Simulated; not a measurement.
# WO4, r2SCAN: a self-consistent calculation at fixed positions

Program: an electronic-structure code (development build), plane waves with its own PAW datasets. The system is an isolated atom, molecule or cluster in a periodic box.

## Input

Lengths are in Å, energies in eV and positions fractional. Keys for the starting density, mixing and convergence are left out.

```yaml
crystal:
  lattice:
    - [12.375378, 0.0, 0.0]
    - [0.0, 12.375378, 0.0]
    - [0.0, 0.0, 12.375378]
  atoms:
    - { symbol: W, position: [0.5, 0.5, 0.5], spin: 1 }
    - { symbol: O, position: [0.374706615, 0.567811115, 0.513854533] }
    - { symbol: O, position: [0.432188885, 0.374706615, 0.486145467] }
    - { symbol: O, position: [0.625293385, 0.432188885, 0.513854533] }
    - { symbol: O, position: [0.567811115, 0.625293385, 0.486145467] }
kpoints:
  mp_grid: { grid: [1, 1, 1], shift: [0.0, 0.0, 0.0] }
magnetization:
  spin_polarized: true
scf:
  occupations: { method: gaussian, width: 0.0547 }
hamiltonian:
  pseudopotentials: { kind: paw }
  xc: r2scan
basis:
  ecutwfc: 500
```

## Result

- Free energy: -12661.5443 eV per cell, -2532.3089 eV per atom (its zero depends on the PAW datasets)
- Energy extrapolated to zero smearing: -12661.5443 eV per cell
- Valence electrons: 38
- k-points at the start of the run: 1 (the crystal's symmetry wasn't imposed)
- Spin: collinear
- Total spin moment of the cell: about 0.0 μB

Electrons near each atom are the smooth valence density's integral over a sphere (radii in Å: W 1.40, O 0.95). The spheres may overlap, only waves up to 11 Å⁻¹ are summed, and the values aren't ionic charges. The spin moments are the program's own, from other spheres that don't overlap.

| Atom | Electrons | Spin moment, μB |
|---|---|---|
| W 1 | 14.18 | 0.00 |
| O 2 | 5.61 | 0.43 |
| O 3 | 5.61 | 0.43 |
| O 4 | 5.61 | -0.43 |
| O 5 | 5.61 | -0.43 |

Long-wave Fourier components of the smooth valence density, as its integral over the cell times exp(-iG·r), in electrons:

| h k l | d, Å | Re | Im |
|---|---|---|---|
| 0 0 1 | 12.375 | -36.9 | 0.00 |
| 0 1 0 | 12.375 | -32.2 | 0.00 |
| 1 0 0 | 12.375 | -32.2 | 0.00 |
| 0 1 1 | 8.751 | 31.3 | -0.22 |
| 0 1 -1 | 8.751 | 31.3 | 0.22 |
| 1 0 1 | 8.751 | 31.3 | 0.22 |
| 1 0 -1 | 8.751 | 31.3 | -0.22 |
| 1 1 0 | 8.751 | 27.2 | 0.00 |
| 1 -1 0 | 8.751 | 27.3 | 0.00 |
| 1 1 1 | 7.145 | -26.5 | 0.62 |
| 1 1 -1 | 7.145 | -26.5 | -0.62 |
| 1 -1 1 | 7.145 | -26.5 | -0.62 |
| 1 -1 -1 | 7.145 | -26.5 | 0.62 |
| 0 0 2 | 6.188 | 33.9 | 0.00 |

This state isn't known to be the ground state.
